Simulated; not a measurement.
# Cs2S4Ag6, a composed functional: a self-consistent calculation at fixed positions

Program: an electronic-structure code (development build), plane waves with its own PAW datasets. The cell is strained, with displaced atoms. It was generated, and needn't be a real material.

## Input

Lengths are in Å, energies in eV and positions fractional. Keys for the starting density, mixing and convergence are left out.

```yaml
crystal:
  lattice:
    - [-0.012915, 4.366488, -0.075645]
    - [8.211648, -2.207394, -0.068637]
    - [3.668641, 0.134098, -8.407053]
  atoms:
    - { symbol: Cs, position: [0.081678, 0.234601, 0.963434] }
    - { symbol: Cs, position: [0.94381, 0.715159, 0.07245] }
    - { symbol: S, position: [0.171617, 0.398891, 0.297111] }
    - { symbol: S, position: [0.807627, 0.646636, 0.665945] }
    - { symbol: Ag, position: [0.581949, 0.186607, 0.371455] }
    - { symbol: Ag, position: [0.416446, 0.820813, 0.624766] }
    - { symbol: Ag, position: [0.68532, 0.39878, 0.57606] }
    - { symbol: Ag, position: [0.357724, 0.640341, 0.409021] }
    - { symbol: Ag, position: [0.071987, 0.142651, 0.568968] }
    - { symbol: Ag, position: [0.910095, 0.879016, 0.381511] }
    - { symbol: S, position: [0.575874, 0.064037, 0.747134] }
    - { symbol: S, position: [0.48541, 0.958312, 0.247128] }
kpoints:
  mp_grid: { grid: [4, 3, 2], shift: [0.5, 0.5, 0.5] }
magnetization:
  spin_polarized: false
scf:
  occupations: { method: cold, width: 0.1695 }
  lower_state_search: "off"
hamiltonian:
  pseudopotentials: { kind: paw }
  xc:
    exchange: { pbe: { weight: 1.0, kappa: 1.228, mu: 0.158 } }
    correlation: { pbe: { weight: 1.0, beta: 0.0877 } }
basis:
  ecutwfc: 420
```

## Result

- Free energy: -59998.1493 eV per cell, -4999.8458 eV per atom (its zero depends on the PAW datasets)
- Energy extrapolated to zero smearing: -59998.1493 eV per cell
- Valence electrons: 156
- k-points at the start of the run: 12
- Spin: not polarised

Electrons near each atom are the smooth valence density's integral over a sphere (radii in Å: Cs 1.40, S 1.32, Ag 1.40). The spheres may overlap, only waves up to 11 Å⁻¹ are summed, and the values aren't ionic charges.

| Atom | Electrons |
|---|---|
| Cs 1 | 6.70 |
| Cs 2 | 6.71 |
| S 3 | 5.25 |
| S 4 | 5.30 |
| Ag 5 | 18.04 |
| Ag 6 | 18.05 |
| Ag 7 | 18.02 |
| Ag 8 | 18.11 |
| Ag 9 | 18.10 |
| Ag 10 | 18.21 |
| S 11 | 5.26 |
| S 12 | 5.43 |

Long-wave Fourier components of the smooth valence density, as the integral over the cell of the density times exp(-iG·r), in electrons:

| h k l | d, Å | Re | Im |
|---|---|---|---|
| 0 0 1 | 8.355 | -75.6 | -8.46 |
| 0 1 0 | 7.477 | 14.5 | 1.40 |
| 0 1 1 | 7.251 | -0.54 | -2.54 |
| 0 1 -1 | 4.693 | -8.67 | 1.89 |
| 0 1 2 | 4.527 | -7.78 | -1.68 |
| 1 -1 0 | 4.212 | -4.27 | 3.68 |
| 0 0 2 | 4.178 | 19.4 | 1.70 |
| 1 0 0 | 4.168 | -10.8 | 4.42 |
| 0 2 1 | 4.100 | 3.28 | -0.01 |
| 1 0 1 | 3.972 | 15.3 | -5.19 |
| 1 -1 -1 | 3.892 | 0.12 | 0.21 |
| 0 2 0 | 3.738 | -22.5 | -2.64 |
| 1 -1 1 | 3.642 | 2.30 | -5.26 |
| 0 2 2 | 3.625 | 2.54 | -8.87 |

This state isn't known to be the ground state.
